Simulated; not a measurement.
# Ca2H2I2, a composed functional: a self-consistent calculation at fixed positions

Program: an electronic-structure code (development build), plane waves with its own PAW datasets. The cell is a known structure type with other elements put in, at an estimated volume. It was generated, and needn't be a real material.

## Input

Lengths are in Å, energies in eV and positions fractional. Keys for the starting density, mixing and convergence are left out.

```yaml
crystal:
  lattice:
    - [4.298015, 0.0, 0.0]
    - [0.0, 4.298015, 0.0]
    - [0.0, 0.0, 8.308905]
  atoms:
    - { symbol: Ca, position: [0.0, 0.5, 0.2] }
    - { symbol: Ca, position: [0.5, 0.0, 0.8] }
    - { symbol: H, position: [0.0, 0.0, 0.0] }
    - { symbol: H, position: [0.5, 0.5, 0.0] }
    - { symbol: I, position: [0.0, 0.5, 0.7] }
    - { symbol: I, position: [0.5, 0.0, 0.3] }
kpoints:
  mp_grid: { grid: [4, 4, 2], shift: [0.0, 0.0, 0.5] }
magnetization:
  spin_polarized: false
scf:
  occupations: { method: fermi_dirac }
  lower_state_search: "off"
hamiltonian:
  pseudopotentials: { kind: paw }
  xc: { exchange: r2scan, correlation: pbe }
total_charge: -1
basis:
  ecutwfc: 500
```

## Result

- Free energy: -18728.4163 eV per cell, -3121.4027 eV per atom (its zero depends on the PAW datasets)
- Energy extrapolated to zero smearing: -18728.3708 eV per cell
- Valence electrons: 57
- k-points at the start of the run: 6
- Spin: not polarised

Electrons near each atom are the smooth valence density's integral over a sphere (radii in Å: Ca 1.40, H 0.66, I 1.40). The spheres may overlap, only waves up to 11 Å⁻¹ are summed, and the values aren't ionic charges.

| Atom | Electrons |
|---|---|
| Ca 1 | 8.40 |
| Ca 2 | 8.40 |
| H 3 | 0.61 |
| H 4 | 0.61 |
| I 5 | 15.24 |
| I 6 | 15.24 |

Long-wave Fourier components of the smooth valence density, as its integral over the cell times exp(-iG·r), in electrons:

| h k l | d, Å | Re | Im |
|---|---|---|---|
| 0 0 1 | 8.309 | -2.08 | 0.00 |
| 0 0 2 | 4.154 | -29.9 | 0.00 |
| 0 1 1 | 3.817 | 0.00 | -10.5 |
| 0 1 -1 | 3.817 | 0.00 | 10.5 |
| 1 0 1 | 3.817 | 0.00 | 10.5 |
| 1 0 -1 | 3.817 | 0.00 | -10.5 |
| 1 1 0 | 3.039 | -30.0 | 0.00 |
| 1 -1 0 | 3.039 | -30.0 | 0.00 |
| 0 1 2 | 2.987 | 0.00 | 18.5 |
| 0 1 -2 | 2.987 | 0.00 | -18.5 |
| 1 0 2 | 2.987 | 0.00 | -18.5 |
| 1 0 -2 | 2.987 | 0.00 | 18.5 |
| 1 1 1 | 2.854 | 4.22 | 0.00 |
| 1 1 -1 | 2.854 | 4.22 | 0.00 |

This state isn't known to be the ground state.
